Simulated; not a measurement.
# Rb2U2Ag2Se6, PBE: a self-consistent calculation at fixed positions

Program: an electronic-structure code (development build), plane waves with its own PAW datasets. The cell matches entry 4305441 of the Crystallography Open Database, at 1.020 times its volume per atom.

## Input

Lengths are in Å, energies in eV and positions fractional. Keys for the starting density, mixing and convergence are left out.

```yaml
crystal:
  lattice:
    - [4.233943, 0.0, 0.0]
    - [2.116972, -7.508958, 0.0]
    - [0.0, 0.0, -10.885845]
  atoms:
    - { symbol: Rb, position: [0.74604, 0.50792, 0.75] }
    - { symbol: Rb, position: [0.25396, 0.49208, 0.25] }
    - { symbol: U, position: [0.0, 0.0, 0.0] }
    - { symbol: U, position: [0.0, 0.0, 0.5] }
    - { symbol: Ag, position: [0.45827, 0.08346, 0.75] }
    - { symbol: Ag, position: [0.54173, 0.91654, 0.25] }
    - { symbol: Se, position: [0.06557, 0.86886, 0.75] }
    - { symbol: Se, position: [0.93443, 0.13114, 0.25] }
    - { symbol: Se, position: [0.37264, 0.25472, 0.95863] }
    - { symbol: Se, position: [0.62736, 0.74528, 0.45863] }
    - { symbol: Se, position: [0.62736, 0.74528, 0.04137] }
    - { symbol: Se, position: [0.37264, 0.25472, 0.54137] }
kpoints:
  mp_grid: { grid: [5, 3, 2], shift: [0.0, 0.5, 0.0] }
magnetization:
  spin_polarized: false
scf:
  occupations: { method: fermi_dirac }
  lower_state_search: "off"
hamiltonian:
  pseudopotentials: { kind: paw }
  xc: pbe
basis:
  ecutwfc: 420
```

## Result

- Free energy: -82723.0006 eV per cell, -6893.5834 eV per atom (its zero depends on the PAW datasets)
- Energy extrapolated to zero smearing: -82722.5632 eV per cell
- Valence electrons: 180
- k-points at the start of the run: 16
- Spin: not polarised

Electrons near each atom are the smooth valence density's integral over a sphere (radii in Å: Rb 1.40, U 1.40, Ag 1.40, Se 1.40). The spheres may overlap, only waves up to 11 Å⁻¹ are summed, and the values aren't ionic charges.

| Atom | Electrons |
|---|---|
| Rb 1 | 7.45 |
| Rb 2 | 7.45 |
| U 3 | 10.81 |
| U 4 | 10.81 |
| Ag 5 | 18.14 |
| Ag 6 | 18.14 |
| Se 7 | 15.13 |
| Se 8 | 15.13 |
| Se 9 | 15.08 |
| Se 10 | 15.08 |
| Se 11 | 15.08 |
| Se 12 | 15.08 |

Long-wave Fourier components of the smooth valence density, as the integral over the cell of the density times exp(-iG·r), in electrons:

| h k l | d, Å | Re | Im |
|---|---|---|---|
| 0 1 0 | 7.509 | 57.3 | 0.00 |
| 0 1 1 | 6.181 | 10.0 | 0.00 |
| 0 1 -1 | 6.181 | -10.0 | 0.00 |
| 0 0 2 | 5.443 | -5.54 | 0.00 |
| 0 1 2 | 4.407 | -16.9 | 0.00 |
| 0 1 -2 | 4.407 | -16.9 | 0.00 |
| 1 0 0 | 4.075 | -25.5 | 0.00 |
| 1 1 0 | 4.075 | -25.5 | 0.00 |
| 1 0 1 | 3.816 | 16.0 | 0.00 |
| 1 0 -1 | 3.816 | -16.0 | 0.00 |
| 1 1 1 | 3.816 | -16.0 | 0.00 |
| 1 1 -1 | 3.816 | 16.0 | 0.00 |
| 0 2 0 | 3.755 | -11.6 | 0.00 |
| 0 2 1 | 3.549 | 0.53 | 0.00 |

This state isn't known to be the ground state.
